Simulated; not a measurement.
# Cs2Cr2Cl6, r2SCAN: a self-consistent calculation at fixed positions

Program: an electronic-structure code (development build), plane waves with its own PAW datasets. The cell is strained, with displaced atoms. It was generated, and needn't be a real material.

## Input

Lengths are in Å, energies in eV and positions fractional. Keys for the starting density, mixing and convergence are left out.

```yaml
crystal:
  lattice:
    - [3.544363, 6.213982, -0.015061]
    - [-3.54776, 6.215943, -0.00984]
    - [-0.004478, -0.012332, 6.122209]
  atoms:
    - { symbol: Cs, position: [0.334973, 0.326627, 0.74498] }
    - { symbol: Cs, position: [0.667511, 0.668598, 0.26011] }
    - { symbol: Cr, position: [0.005118, 0.994287, 0.016058] }
    - { symbol: Cr, position: [0.004748, 0.015849, 0.520292] }
    - { symbol: Cl, position: [0.159226, 0.699084, 0.292568] }
    - { symbol: Cl, position: [0.309159, 0.856522, 0.778074] }
    - { symbol: Cl, position: [0.16722, 0.145643, 0.287009] }
    - { symbol: Cl, position: [0.862927, 0.278558, 0.800457] }
    - { symbol: Cl, position: [0.688006, 0.154388, 0.272097] }
    - { symbol: Cl, position: [0.841299, 0.845787, 0.771996] }
kpoints:
  mp_grid: { grid: [3, 3, 3], shift: [0.5, 0.5, 0.5] }
magnetization:
  spin_polarized: false
scf:
  occupations: { method: fermi_dirac }
  lower_state_search: "off"
hamiltonian:
  pseudopotentials: { kind: paw }
  xc: r2scan
basis:
  ecutwfc: 500
```

## Result

- Free energy: -24651.6905 eV per cell, -2465.1691 eV per atom (its zero depends on the PAW datasets)
- Energy extrapolated to zero smearing: -24651.4618 eV per cell
- Valence electrons: 88
- k-points at the start of the run: 14
- Spin: not polarised

Electrons near each atom are the smooth valence density's integral over a sphere (radii in Å: Cs 1.40, Cr 1.40, Cl 1.28). The spheres may overlap, only waves up to 11 Å⁻¹ are summed, and the values aren't ionic charges.

| Atom | Electrons |
|---|---|
| Cs 1 | 6.68 |
| Cs 2 | 6.68 |
| Cr 3 | 13.36 |
| Cr 4 | 13.31 |
| Cl 5 | 6.28 |
| Cl 6 | 6.29 |
| Cl 7 | 6.29 |
| Cl 8 | 6.37 |
| Cl 9 | 6.26 |
| Cl 10 | 6.26 |

Long-wave Fourier components of the smooth valence density, as its integral over the cell times exp(-iG·r), in electrons:

| h k l | d, Å | Re | Im |
|---|---|---|---|
| 1 1 0 | 6.215 | 27.2 | -1.72 |
| 0 1 0 | 6.161 | 29.7 | -1.13 |
| 1 0 0 | 6.159 | 27.1 | -1.43 |
| 0 0 1 | 6.122 | -0.65 | 0.30 |
| 1 1 -1 | 4.370 | 2.43 | -0.18 |
| 1 1 1 | 4.353 | -0.86 | -0.40 |
| 1 0 -1 | 4.349 | -1.51 | 1.20 |
| 0 1 -1 | 4.344 | -2.06 | 0.12 |
| 0 1 1 | 4.341 | 2.64 | 2.57 |
| 1 0 1 | 4.335 | 2.14 | 3.41 |
| 1 2 0 | 3.578 | 20.7 | -3.10 |
| 2 1 0 | 3.577 | 20.0 | -2.19 |
| 1 -1 0 | 3.546 | 20.7 | 0.15 |
| 2 2 0 | 3.107 | 5.88 | -2.30 |

This state isn't known to be the ground state.
